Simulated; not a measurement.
# Na2Br2, PBE: a self-consistent calculation at fixed positions

Program: an electronic-structure code (development build), plane waves with its own PAW datasets. The cell is a known structure type with other elements put in, at an estimated volume. It was generated, and needn't be a real material.

## Input

Lengths are in Å, energies in eV and positions fractional. Keys for the starting density, mixing and convergence are left out.

```yaml
crystal:
  lattice:
    - [0.0, 4.527733, 0.0]
    - [4.527733, 0.0, 0.0]
    - [2.263867, 2.263867, -5.515584]
  atoms:
    - { symbol: Na, position: [0.116, 0.116, 0.768] }
    - { symbol: Na, position: [0.884, 0.884, 0.232] }
    - { symbol: Br, position: [0.347, 0.347, 0.306] }
    - { symbol: Br, position: [0.653, 0.653, 0.694] }
kpoints:
  mp_grid: { grid: [4, 4, 3], shift: [0.0, 0.0, 0.0] }
magnetization:
  spin_polarized: false
scf:
  occupations: { method: cold, width: 0.0759 }
  lower_state_search: "off"
hamiltonian:
  pseudopotentials: { kind: paw }
  xc: pbe
basis:
  ecutwfc: 420
```

## Result

- Free energy: -8543.6426 eV per cell, -2135.9106 eV per atom (its zero depends on the PAW datasets)
- Energy extrapolated to zero smearing: -8543.6426 eV per cell
- Valence electrons: 32
- k-points at the start of the run: 17
- Spin: not polarised

Electrons near each atom are the smooth valence density's integral over a sphere (radii in Å: Na 1.40, Br 1.40). The spheres may overlap, only waves up to 11 Å⁻¹ are summed, and the values aren't ionic charges.

| Atom | Electrons |
|---|---|
| Na 1 | 8.25 |
| Na 2 | 8.25 |
| Br 3 | 6.11 |
| Br 4 | 6.11 |

Long-wave Fourier components of the smooth valence density, as the integral over the cell of the density times exp(-iG·r), in electrons:

| h k l | d, Å | Re | Im |
|---|---|---|---|
| 0 0 1 | 5.516 | -2.23 | 0.00 |
| 0 1 0 | 4.189 | 5.70 | 0.00 |
| 0 1 1 | 4.189 | 5.70 | 0.00 |
| 1 0 0 | 4.189 | 5.70 | 0.00 |
| 1 0 1 | 4.189 | 5.70 | 0.00 |
| 1 1 1 | 3.202 | 20.1 | 0.00 |
| 1 -1 0 | 3.202 | 20.1 | 0.00 |
| 0 1 2 | 2.854 | -2.55 | 0.00 |
| 1 0 -1 | 2.854 | -2.55 | 0.00 |
| 0 1 -1 | 2.854 | -2.55 | 0.00 |
| 1 0 2 | 2.854 | -2.55 | 0.00 |
| 1 1 0 | 2.769 | -0.30 | 0.00 |
| 1 1 2 | 2.769 | -0.30 | 0.00 |
| 1 -1 1 | 2.769 | -0.30 | 0.00 |

This state isn't known to be the ground state.
